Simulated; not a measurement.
# Mo2Sb2, LDA: a self-consistent calculation at fixed positions

Program: an electronic-structure code (development build), plane waves with its own PAW datasets. The cell is a known structure type with other elements put in, at an estimated volume. It was generated, and needn't be a real material.

## Input

Lengths are in Å, energies in eV and positions fractional. Keys for the starting density, mixing and convergence are left out.

```yaml
crystal:
  lattice:
    - [2.04151055, 3.53599779, 0.0]
    - [-2.04151055, 3.53599779, 0.0]
    - [0.0, 0.0, 6.25254607]
  atoms:
    - { symbol: Mo, position: [0.0, 0.0, 0.0], spin: 2, spin_axis: [0.22361, 0.3873, 0.89443] }
    - { symbol: Mo, position: [0.0, 0.0, 0.5], spin: 2, spin_axis: [0.22361, 0.3873, -0.89443] }
    - { symbol: Sb, position: [0.3333, 0.3334, 0.25] }
    - { symbol: Sb, position: [0.6666, 0.6667, 0.75] }
kpoints:
  mp_grid: { grid: [5, 5, 3], shift: [0.0, 0.0, 0.0] }
magnetization:
  noncollinear: true
  spin_orbit: false
scf:
  occupations: { method: gaussian, width: 0.1496 }
hamiltonian:
  pseudopotentials: { kind: paw }
  xc: lda
basis:
  ecutwfc: 420
```

## Result

- Free energy: -22355.2698 eV per cell, -5588.8175 eV per atom (its zero depends on the PAW datasets)
- Energy extrapolated to zero smearing: -22355.2373 eV per cell
- Valence electrons: 58
- k-points at the start of the run: 18
- Spin: spinor wavefunctions
- Total spin moment of the cell: about (0.7, 1.2, 0.0) μB

Electrons near each atom are the smooth valence density's integral over a sphere (radii in Å: Mo 1.40, Sb 1.40). The spheres may overlap, only waves up to 11 Å⁻¹ are summed, and the values aren't ionic charges. The spin moments are the program's own, under a smooth weight round each atom that overlaps its neighbours', so an atom can show some of a neighbour's spin and they needn't add up to the total.

| Atom | Electrons | Spin moment (x, y, z), μB |
|---|---|---|
| Mo 1 | 12.52 | 0.25, 0.43, 0.00 |
| Mo 2 | 12.52 | 0.25, 0.43, 0.00 |
| Sb 3 | 13.26 | 0.00, 0.00, 0.00 |
| Sb 4 | 13.26 | 0.00, 0.00, 0.00 |

Long-wave Fourier components of the smooth valence density, as its integral over the cell times exp(-iG·r), in electrons:

| h k l | d, Å | Re | Im |
|---|---|---|---|
| 0 1 0 | 3.536 | 7.88 | 0.00 |
| 1 0 0 | 3.536 | 7.88 | 0.00 |
| 1 1 0 | 3.536 | 7.88 | 0.00 |
| 0 0 2 | 3.126 | -2.38 | 0.00 |
| 0 1 1 | 3.078 | -15.6 | 0.00 |
| 0 1 -1 | 3.078 | 15.6 | 0.00 |
| 1 0 1 | 3.078 | -15.6 | 0.00 |
| 1 0 -1 | 3.078 | 15.6 | 0.00 |
| 1 1 1 | 3.078 | 15.6 | 0.00 |
| 1 1 -1 | 3.078 | -15.6 | 0.00 |
| 0 1 2 | 2.342 | 18.2 | 0.00 |
| 0 1 -2 | 2.342 | 18.2 | 0.00 |
| 1 0 2 | 2.342 | 18.2 | 0.00 |
| 1 0 -2 | 2.342 | 18.2 | 0.00 |

This state isn't known to be the ground state.
